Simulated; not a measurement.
# ZnNiTl2, PBE: a self-consistent calculation at fixed positions

Program: an electronic-structure code (development build), plane waves with its own PAW datasets. The cell is a known structure type with other elements put in, then strained and with its atoms displaced. It was generated, and needn't be a real material.

## Input

Lengths are in Å, energies in eV and positions fractional. Keys for the starting density, mixing and convergence are left out.

```yaml
crystal:
  lattice:
    - [4.306382, 0.094846, -0.020053]
    - [0.094846, 4.227307, 0.041185]
    - [-0.020053, 0.041185, 4.453155]
  atoms:
    - { symbol: Zn, position: [0.543943, 0.504415, 0.888757] }
    - { symbol: Ni, position: [0.050838, 0.061282, 0.007397] }
    - { symbol: Tl, position: [0.997647, 0.469578, 0.511394] }
    - { symbol: Tl, position: [0.517192, 0.973684, 0.507686] }
kpoints:
  mp_grid: { grid: [4, 4, 4], shift: [0.5, 0.0, 0.5] }
magnetization:
  spin_polarized: false
scf:
  occupations: { method: fermi_dirac }
  lower_state_search: "off"
hamiltonian:
  pseudopotentials: { kind: paw }
  xc: pbe
basis:
  ecutwfc: 420
```

## Result

- Free energy: -32044.7909 eV per cell, -8011.1977 eV per atom (its zero depends on the PAW datasets)
- Energy extrapolated to zero smearing: -32044.7569 eV per cell
- Valence electrons: 56
- k-points at the start of the run: 32
- Spin: not polarised

Electrons near each atom are the smooth valence density's integral over a sphere (radii in Å: Zn 1.40, Ni 1.38, Tl 1.40). The spheres may overlap, only waves up to 11 Å⁻¹ are summed, and the values aren't ionic charges.

| Atom | Electrons |
|---|---|
| Zn 1 | 11.21 |
| Ni 2 | 17.21 |
| Tl 3 | 11.41 |
| Tl 4 | 11.41 |

Long-wave Fourier components of the smooth valence density, as its integral over the cell times exp(-iG·r), in electrons:

| h k l | d, Å | Re | Im |
|---|---|---|---|
| 0 0 1 | 4.452 | 4.41 | 6.82 |
| 1 0 0 | 4.303 | 5.35 | -1.07 |
| 0 1 0 | 4.224 | 4.60 | -5.80 |
| 1 0 -1 | 3.109 | 8.56 | 2.32 |
| 0 1 1 | 3.094 | 5.86 | -11.1 |
| 1 1 0 | 3.084 | 4.56 | -13.4 |
| 1 0 1 | 3.079 | 5.02 | -9.16 |
| 0 1 -1 | 3.035 | 6.53 | 1.37 |
| 1 -1 0 | 2.949 | 8.33 | 1.88 |
| 1 1 1 | 2.543 | 27.3 | -4.74 |
| 1 1 -1 | 2.527 | 24.7 | -11.9 |
| 1 -1 -1 | 2.482 | 27.2 | -6.48 |
| 1 -1 1 | 2.436 | 28.9 | 0.53 |
| 0 0 2 | 2.226 | 21.6 | 4.67 |

This state isn't known to be the ground state.
